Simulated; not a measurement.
# Mn12Th, PBE: a self-consistent calculation at fixed positions

Program: an electronic-structure code (development build), plane waves with its own PAW datasets. The cell is strained, with displaced atoms. It was generated, and needn't be a real material.

## Input

Lengths are in Å, energies in eV and positions fractional. Keys for the starting density, mixing and convergence are left out.

```yaml
crystal:
  lattice:
    - [0.005766, 0.004937, 5.01622]
    - [4.445952, -4.429118, 2.508841]
    - [4.426881, 4.415812, -2.498661]
  atoms:
    - { symbol: Mn, position: [0.471436, 0.798447, 0.779583] }
    - { symbol: Mn, position: [0.257618, 0.233924, 0.778177] }
    - { symbol: Mn, position: [0.473485, 0.257426, 0.212123] }
    - { symbol: Mn, position: [0.694242, 0.740595, 0.21823] }
    - { symbol: Th, position: [0.010981, 0.987235, 0.990189] }
    - { symbol: Mn, position: [0.537897, 0.013331, 0.530839] }
    - { symbol: Mn, position: [0.534392, 0.477576, 0.021336] }
    - { symbol: Mn, position: [0.963493, 0.982784, 0.465066] }
    - { symbol: Mn, position: [0.94671, 0.520404, 0.986714] }
    - { symbol: Mn, position: [0.025923, 0.324491, 0.342443] }
    - { symbol: Mn, position: [0.355565, 0.65101, 0.361827] }
    - { symbol: Mn, position: [0.001833, 0.637571, 0.643063] }
    - { symbol: Mn, position: [0.666822, 0.360619, 0.645681] }
kpoints:
  mp_grid: { grid: [4, 3, 3], shift: [0.0, 0.5, 0.0] }
magnetization:
  spin_polarized: false
scf:
  occupations: { method: fermi_dirac }
  lower_state_search: "off"
hamiltonian:
  pseudopotentials: { kind: paw }
  xc: pbe
basis:
  ecutwfc: 420
```

## Result

- Free energy: -60014.2186 eV per cell, -4616.4784 eV per atom (its zero depends on the PAW datasets)
- Energy extrapolated to zero smearing: -60013.7864 eV per cell
- Valence electrons: 192
- k-points at the start of the run: 19
- Spin: not polarised

Electrons near each atom are the smooth valence density's integral over a sphere (radii in Å: Mn 1.40, Th 1.40). The spheres may overlap, only waves up to 11 Å⁻¹ are summed, and the values aren't ionic charges.

| Atom | Electrons |
|---|---|
| Mn 1 | 14.54 |
| Mn 2 | 14.52 |
| Mn 3 | 14.63 |
| Mn 4 | 14.71 |
| Th 5 | 8.56 |
| Mn 6 | 14.70 |
| Mn 7 | 14.95 |
| Mn 8 | 14.67 |
| Mn 9 | 14.82 |
| Mn 10 | 14.44 |
| Mn 11 | 14.42 |
| Mn 12 | 14.35 |
| Mn 13 | 14.42 |

Long-wave Fourier components of the smooth valence density, as its integral over the cell times exp(-iG·r), in electrons:

| h k l | d, Å | Re | Im |
|---|---|---|---|
| 0 1 0 | 6.275 | -18.6 | -0.87 |
| 0 0 1 | 6.256 | -12.8 | -0.58 |
| 0 1 1 | 4.436 | -24.5 | 3.72 |
| 0 1 -1 | 4.425 | -23.1 | -5.41 |
| 1 1 0 | 4.371 | -10.5 | -4.14 |
| 1 0 0 | 4.368 | -12.1 | 5.85 |
| 1 0 -1 | 4.362 | -11.8 | -1.15 |
| 1 1 -1 | 4.360 | -10.1 | -2.50 |
| 0 2 0 | 3.138 | -8.20 | 3.61 |
| 0 0 2 | 3.128 | -6.00 | -1.93 |
| 1 2 0 | 3.115 | 6.79 | 7.71 |
| 1 1 1 | 3.113 | -0.84 | -16.1 |
| 1 -1 -1 | 3.112 | 2.67 | 2.94 |
| 1 -1 0 | 3.111 | 5.71 | -3.32 |

This state isn't known to be the ground state.
